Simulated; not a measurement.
# Bi2O7N2F2, r2SCAN: a self-consistent calculation at fixed positions

Program: an electronic-structure code (development build), plane waves with its own PAW datasets. The cell is a known structure type with other elements put in, then strained and with its atoms displaced. It was generated, and needn't be a real material.

## Input

Lengths are in Å, energies in eV and positions fractional. Keys for the starting density, mixing and convergence are left out.

```yaml
crystal:
  lattice:
    - [-5.172768, 0.166448, 0.091642]
    - [-0.086991, -0.02218, 4.926674]
    - [-0.285854, 7.594744, 2.429315]
  atoms:
    - { symbol: Bi, position: [0.008917, 0.118928, 0.749135] }
    - { symbol: Bi, position: [0.013364, 0.90657, 0.236544] }
    - { symbol: O, position: [0.492431, 0.309038, 0.778501] }
    - { symbol: O, position: [0.497934, 0.031493, 0.241446] }
    - { symbol: O, position: [0.290473, 0.701267, 0.623776] }
    - { symbol: O, position: [0.724923, 0.26896, 0.37992] }
    - { symbol: O, position: [0.717972, 0.684589, 0.614274] }
    - { symbol: O, position: [0.300798, 0.308377, 0.370379] }
    - { symbol: "N", position: [0.476146, 0.524282, 0.68938] }
    - { symbol: "N", position: [0.501251, 0.202021, 0.347069] }
    - { symbol: F, position: [0.753305, 0.780483, 0.002087] }
    - { symbol: F, position: [0.250024, 0.800179, 0.999596] }
    - { symbol: O, position: [0.034736, 0.25361, 0.000855] }
kpoints:
  mp_grid: { grid: [4, 4, 3], shift: [0.0, 0.0, 0.0] }
magnetization:
  spin_polarized: false
scf:
  occupations: { method: fermi_dirac }
  lower_state_search: "off"
hamiltonian:
  pseudopotentials: { kind: paw }
  xc: r2scan
basis:
  ecutwfc: 500
```

## Result

- Free energy: -31175.0709 eV per cell, -2398.0824 eV per atom (its zero depends on the PAW datasets)
- Energy extrapolated to zero smearing: -31175.0704 eV per cell
- Valence electrons: 96
- k-points at the start of the run: 26
- Spin: not polarised

Electrons near each atom are the smooth valence density's integral over a sphere (radii in Å: Bi 1.40, O 0.95, N 1.02, F 0.96). The spheres may overlap, only waves up to 11 Å⁻¹ are summed, and the values aren't ionic charges.

| Atom | Electrons |
|---|---|
| Bi 1 | 12.31 |
| Bi 2 | 12.45 |
| O 3 | 6.33 |
| O 4 | 5.78 |
| O 5 | 5.86 |
| O 6 | 5.91 |
| O 7 | 5.60 |
| O 8 | 6.15 |
| N 9 | 6.71 |
| N 10 | 6.63 |
| F 11 | 6.62 |
| F 12 | 6.66 |
| O 13 | 5.55 |

Long-wave Fourier components of the smooth valence density, as its integral over the cell times exp(-iG·r), in electrons:

| h k l | d, Å | Re | Im |
|---|---|---|---|
| 0 0 1 | 7.594 | 1.27 | -0.03 |
| 1 0 0 | 5.162 | 4.48 | -3.24 |
| 0 1 0 | 4.699 | 14.4 | -3.45 |
| 0 1 1 | 4.670 | 8.54 | -5.04 |
| 1 0 1 | 4.403 | 12.5 | -1.80 |
| 1 0 -1 | 4.147 | 11.1 | -1.75 |
| 0 0 2 | 3.797 | -13.6 | 0.17 |
| 1 1 1 | 3.559 | 11.1 | 2.41 |
| 0 1 -1 | 3.549 | 9.32 | 19.5 |
| 0 1 2 | 3.511 | 11.2 | 15.9 |
| 1 1 0 | 3.500 | 13.6 | 1.61 |
| 1 -1 0 | 3.450 | 15.0 | -2.81 |
| 1 -1 -1 | 3.374 | 13.4 | -6.08 |
| 1 0 2 | 3.157 | -0.10 | -1.68 |

This state isn't known to be the ground state.
